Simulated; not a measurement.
# Cr4O4Si4, PBE +U: a self-consistent calculation at fixed positions

Program: an electronic-structure code (development build), plane waves with its own PAW datasets. The cell is a known structure type with other elements put in, at an estimated volume. It was generated, and needn't be a real material.

## Input

Lengths are in Å, energies in eV and positions fractional. Keys for the starting density, mixing and convergence are left out.

```yaml
crystal:
  lattice:
    - [3.34046096, 3.34046096, 0.0]
    - [3.34046096, -3.34046096, 0.0]
    - [0.0, 0.0, 7.52552622]
  atoms:
    - { symbol: Cr, position: [0.25, 0.75, 0.27], spin: 3.0 }
    - { symbol: Cr, position: [0.75, 0.25, 0.27], spin: 3.0 }
    - { symbol: Cr, position: [0.25, 0.25, 0.73], spin: 3.0 }
    - { symbol: Cr, position: [0.75, 0.75, 0.73], spin: 3.0 }
    - { symbol: O, position: [0.25, 0.75, 0.625], spin: 0.0 }
    - { symbol: O, position: [0.75, 0.25, 0.625], spin: 0.0 }
    - { symbol: O, position: [0.25, 0.25, 0.375], spin: 0.0 }
    - { symbol: O, position: [0.75, 0.75, 0.375], spin: 0.0 }
    - { symbol: Si, position: [0.0, 0.0, 0.0], spin: 0.0 }
    - { symbol: Si, position: [0.5, 0.5, 0.0], spin: 0.0 }
    - { symbol: Si, position: [0.0, 0.5, 0.0], spin: 0.0 }
    - { symbol: Si, position: [0.5, 0.0, 0.0], spin: 0.0 }
kpoints:
  mp_grid: { grid: [4, 4, 3], shift: [0.5, 0.5, 0.5] }
magnetization:
  spin_polarized: true
scf:
  occupations: { method: fermi_dirac }
hamiltonian:
  pseudopotentials: { kind: paw }
  xc: pbe
  hubbard:
    projectors: atomic
    sites: [{ species: Cr, l: d, u: 6.98, j: 0.92 }]
basis:
  ecutwfc: 420
```

## Result

- Free energy: -18301.0406 eV per cell, -1525.0867 eV per atom (its zero depends on the PAW datasets)
- Energy extrapolated to zero smearing: -18300.9407 eV per cell
- Valence electrons: 96
- k-points at the start of the run: 6
- Spin: collinear
- Total spin moment of the cell: about 12.7 μB

Electrons near each atom are the smooth valence density's integral over a sphere (radii in Å: Cr 1.40, O 0.95, Si 1.40). The spheres may overlap, only waves up to 11 Å⁻¹ are summed, and the values aren't ionic charges. The spin moments are the program's own, from other spheres that don't overlap.

| Atom | Electrons | Spin moment, μB |
|---|---|---|
| Cr 1 | 12.94 | 3.70 |
| Cr 2 | 12.94 | 3.70 |
| Cr 3 | 12.94 | 3.70 |
| Cr 4 | 12.94 | 3.70 |
| O 5 | 5.36 | -0.80 |
| O 6 | 5.36 | -0.80 |
| O 7 | 5.36 | -0.80 |
| O 8 | 5.36 | -0.80 |
| Si 9 | 3.82 | -0.18 |
| Si 10 | 3.82 | -0.18 |
| Si 11 | 3.82 | -0.18 |
| Si 12 | 3.82 | -0.18 |

Long-wave Fourier components of the smooth valence density, as its integral over the cell times exp(-iG·r), in electrons:

| h k l | d, Å | Re | Im |
|---|---|---|---|
| 0 0 1 | 7.526 | -9.77 | 0.00 |
| 0 0 2 | 3.763 | -33.9 | 0.00 |
| 1 1 1 | 3.053 | 0.00 | -25.0 |
| 1 1 -1 | 3.053 | 0.00 | 25.0 |
| 1 -1 1 | 3.053 | 0.00 | 25.0 |
| 1 -1 -1 | 3.053 | 0.00 | -25.0 |
| 0 0 3 | 2.509 | 24.8 | 0.00 |
| 1 1 2 | 2.498 | 0.00 | -7.33 |
| 1 1 -2 | 2.498 | 0.00 | 7.33 |
| 1 -1 2 | 2.498 | 0.00 | 7.33 |
| 1 -1 -2 | 2.498 | 0.00 | -7.33 |
| 0 2 0 | 2.362 | -44.5 | 0.00 |
| 2 0 0 | 2.362 | -44.5 | 0.00 |
| 0 2 1 | 2.254 | 14.3 | 0.00 |

This state isn't known to be the ground state.
